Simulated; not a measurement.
# DyMg, r2SCAN: a self-consistent calculation at fixed positions

Program: an electronic-structure code (development build), plane waves with its own PAW datasets. The cell is a known structure type with other elements put in, at an estimated volume. It was generated, and needn't be a real material.

## Input

Lengths are in Å, energies in eV and positions fractional. Keys for the starting density, mixing and convergence are left out.

```yaml
crystal:
  lattice:
    - [3.781922, 0.0, 0.0]
    - [0.0, 3.781922, 0.0]
    - [0.0, 0.0, 3.781922]
  atoms:
    - { symbol: Dy, position: [0.0, 0.0, 0.0] }
    - { symbol: Mg, position: [0.5, 0.5, 0.5] }
kpoints:
  mp_grid: { grid: [5, 5, 5], shift: [0.5, 0.5, 0.5] }
magnetization:
  spin_polarized: false
scf:
  occupations: { method: fermi_dirac }
  lower_state_search: standard
hamiltonian:
  pseudopotentials: { kind: paw }
  xc: r2scan
basis:
  ecutwfc: 500
```

## Result

- Free energy: -12540.0763 eV per cell, -6270.0381 eV per atom (its zero depends on the PAW datasets)
- Energy extrapolated to zero smearing: -12539.9230 eV per cell
- Valence electrons: 30
- k-points at the start of the run: 63 (the crystal's symmetry wasn't imposed)
- Spin: not polarised

Electrons near each atom are the smooth valence density's integral over a sphere (radii in Å: Dy 1.40, Mg 1.40). The spheres may overlap, only waves up to 11 Å⁻¹ are summed, and the values aren't ionic charges.

| Atom | Electrons |
|---|---|
| Dy 1 | 17.80 |
| Mg 2 | 8.97 |

Long-wave Fourier components of the smooth valence density, as its integral over the cell times exp(-iG·r), in electrons:

| h k l | d, Å | Re | Im |
|---|---|---|---|
| 0 0 1 | 3.782 | 6.66 | 0.00 |
| 0 1 0 | 3.782 | 6.66 | 0.00 |
| 1 0 0 | 3.782 | 6.66 | 0.00 |
| 0 1 1 | 2.674 | 18.3 | 0.00 |
| 0 1 -1 | 2.674 | 18.3 | 0.00 |
| 1 0 1 | 2.674 | 18.3 | 0.00 |
| 1 0 -1 | 2.674 | 18.3 | 0.00 |
| 1 1 0 | 2.674 | 18.3 | 0.00 |
| 1 -1 0 | 2.674 | 18.3 | 0.00 |
| 1 1 1 | 2.183 | 3.69 | 0.00 |
| 1 1 -1 | 2.183 | 3.69 | 0.00 |
| 1 -1 1 | 2.183 | 3.69 | 0.00 |
| 1 -1 -1 | 2.183 | 3.69 | 0.00 |
| 0 0 2 | 1.891 | 13.7 | 0.00 |

This state isn't known to be the ground state.
